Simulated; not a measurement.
# Mg4Ru4Ge4, PBE: a self-consistent calculation at fixed positions

Program: an electronic-structure code (development build), plane waves with its own PAW datasets. The cell is a known structure type with other elements put in, then strained and with its atoms displaced. It was generated, and needn't be a real material.

## Input

Lengths are in Å, energies in eV and positions fractional. Keys for the starting density, mixing and convergence are left out.

```yaml
crystal:
  lattice:
    - [6.75574, 0.144709, 0.049012]
    - [0.091008, 4.277297, -0.0565]
    - [0.052558, -0.09634, 6.978492]
  atoms:
    - { symbol: Mg, position: [0.986778, 0.247387, 0.684899] }
    - { symbol: Mg, position: [0.497837, 0.752016, 0.193322] }
    - { symbol: Mg, position: [0.498083, 0.255949, 0.808376] }
    - { symbol: Mg, position: [0.996642, 0.756754, 0.312467] }
    - { symbol: Ru, position: [0.351379, 0.248634, 0.452783] }
    - { symbol: Ru, position: [0.147965, 0.736473, 0.941844] }
    - { symbol: Ru, position: [0.849739, 0.26278, 0.055421] }
    - { symbol: Ru, position: [0.647229, 0.758456, 0.564071] }
    - { symbol: Ge, position: [0.206651, 0.2353, 0.124305] }
    - { symbol: Ge, position: [0.287783, 0.744761, 0.620607] }
    - { symbol: Ge, position: [0.709188, 0.234533, 0.382942] }
    - { symbol: Ge, position: [0.803774, 0.76985, 0.876087] }
kpoints:
  mp_grid: { grid: [3, 4, 3], shift: [0.5, 0.5, 0.5] }
magnetization:
  spin_polarized: false
scf:
  occupations: { method: fermi_dirac }
  lower_state_search: "off"
hamiltonian:
  pseudopotentials: { kind: paw }
  xc: pbe
basis:
  ecutwfc: 420
```

## Result

- Free energy: -48393.0454 eV per cell, -4032.7538 eV per atom (its zero depends on the PAW datasets)
- Energy extrapolated to zero smearing: -48392.9488 eV per cell
- Valence electrons: 160
- k-points at the start of the run: 18
- Spin: not polarised

Electrons near each atom are the smooth valence density's integral over a sphere (radii in Å: Mg 1.40, Ru 1.40, Ge 1.40). The spheres may overlap, only waves up to 11 Å⁻¹ are summed, and the values aren't ionic charges.

| Atom | Electrons |
|---|---|
| Mg 1 | 8.98 |
| Mg 2 | 8.94 |
| Mg 3 | 8.99 |
| Mg 4 | 8.95 |
| Ru 5 | 15.33 |
| Ru 6 | 15.35 |
| Ru 7 | 15.33 |
| Ru 8 | 15.34 |
| Ge 9 | 13.25 |
| Ge 10 | 13.37 |
| Ge 11 | 13.32 |
| Ge 12 | 13.39 |

Long-wave Fourier components of the smooth valence density, as its integral over the cell times exp(-iG·r), in electrons:

| h k l | d, Å | Re | Im |
|---|---|---|---|
| 0 0 1 | 6.976 | -1.29 | 1.78 |
| 1 0 0 | 6.750 | 1.23 | 0.46 |
| 1 0 1 | 4.889 | 25.5 | -0.16 |
| 1 0 -1 | 4.814 | 26.5 | -0.03 |
| 0 1 0 | 4.273 | 2.21 | -0.04 |
| 0 1 -1 | 3.689 | 15.2 | 1.60 |
| 1 1 0 | 3.683 | 0.59 | 3.06 |
| 0 1 1 | 3.600 | -17.9 | -0.55 |
| 1 -1 0 | 3.542 | -1.27 | 1.19 |
| 0 0 2 | 3.488 | 13.2 | -1.58 |
| 2 0 0 | 3.375 | -17.9 | 2.58 |
| 1 1 -1 | 3.277 | 6.09 | -1.28 |
| 1 1 1 | 3.237 | 0.15 | -0.11 |
| 1 -1 1 | 3.199 | -3.62 | -1.27 |

This state isn't known to be the ground state.
